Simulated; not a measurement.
# Zr6VAlFe, r2SCAN: a self-consistent calculation at fixed positions

Program: an electronic-structure code (development build), plane waves with its own PAW datasets. The cell is a crystal's, with a point defect. It was generated, and needn't be a real material.

## Input

Lengths are in Å, energies in eV and positions fractional. Keys for the starting density, mixing and convergence are left out.

```yaml
crystal:
  lattice:
    - [7.944815, -0.036557, -0.064135]
    - [-4.004067, 6.807548, 0.117584]
    - [-0.027209, 0.041892, 3.340302]
  atoms:
    - { symbol: Zr, position: [0.277408, 0.017879, 0.611248] }
    - { symbol: Zr, position: [0.751994, 0.729857, 0.486794] }
    - { symbol: Zr, position: [0.992194, 0.241539, 0.479305] }
    - { symbol: V, position: [0.340794, 0.680381, 0.496804] }
    - { symbol: Al, position: [0.65824, 0.335237, 0.547964] }
    - { symbol: Fe, position: [0.977227, 0.965048, 0.977209] }
    - { symbol: Zr, position: [0.58569, 0.009787, 0.048914] }
    - { symbol: Zr, position: [0.409997, 0.380616, 0.003193] }
    - { symbol: Zr, position: [0.026805, 0.641387, 0.960807] }
kpoints:
  mp_grid: { grid: [3, 3, 5], shift: [0.5, 0.5, 0.5] }
magnetization:
  spin_polarized: false
scf:
  occupations: { method: fermi_dirac, width: 0.0111 }
  lower_state_search: "off"
hamiltonian:
  pseudopotentials: { kind: paw }
  xc: r2scan
basis:
  ecutwfc: 500
```

## Result

- Free energy: -33112.2787 eV per cell, -3679.1421 eV per atom (its zero depends on the PAW datasets)
- Energy extrapolated to zero smearing: -33112.2756 eV per cell
- Valence electrons: 104
- k-points at the start of the run: 23
- Spin: not polarised

Electrons near each atom are the smooth valence density's integral over a sphere (radii in Å: Zr 1.40, V 1.40, Al 1.40, Fe 1.40). The spheres may overlap, only waves up to 11 Å⁻¹ are summed, and the values aren't ionic charges.

| Atom | Electrons |
|---|---|
| Zr 1 | 10.28 |
| Zr 2 | 10.24 |
| Zr 3 | 9.96 |
| V 4 | 12.02 |
| Al 5 | 2.38 |
| Fe 6 | 16.10 |
| Zr 7 | 10.09 |
| Zr 8 | 10.07 |
| Zr 9 | 10.07 |

Long-wave Fourier components of the smooth valence density, as its integral over the cell times exp(-iG·r), in electrons:

| h k l | d, Å | Re | Im |
|---|---|---|---|
| 1 -1 0 | 6.883 | 10.5 | 1.38 |
| 1 0 0 | 6.830 | 8.41 | -7.21 |
| 0 1 0 | 6.787 | 14.2 | 11.1 |
| 2 -1 0 | 3.972 | 7.76 | 4.69 |
| 1 -2 0 | 3.947 | 2.22 | -0.16 |
| 1 1 0 | 3.917 | 5.95 | 6.07 |
| 2 -2 0 | 3.442 | 12.0 | -11.7 |
| 2 0 0 | 3.415 | 13.7 | 12.1 |
| 0 2 0 | 3.394 | 4.04 | -5.56 |
| 0 0 1 | 3.339 | 3.39 | 4.23 |
| 1 -1 -1 | 3.036 | 0.21 | -11.6 |
| 0 1 1 | 3.026 | 7.42 | -1.20 |
| 1 0 -1 | 3.001 | 2.04 | 2.03 |
| 1 0 1 | 2.998 | 11.7 | 8.53 |

This state isn't known to be the ground state.
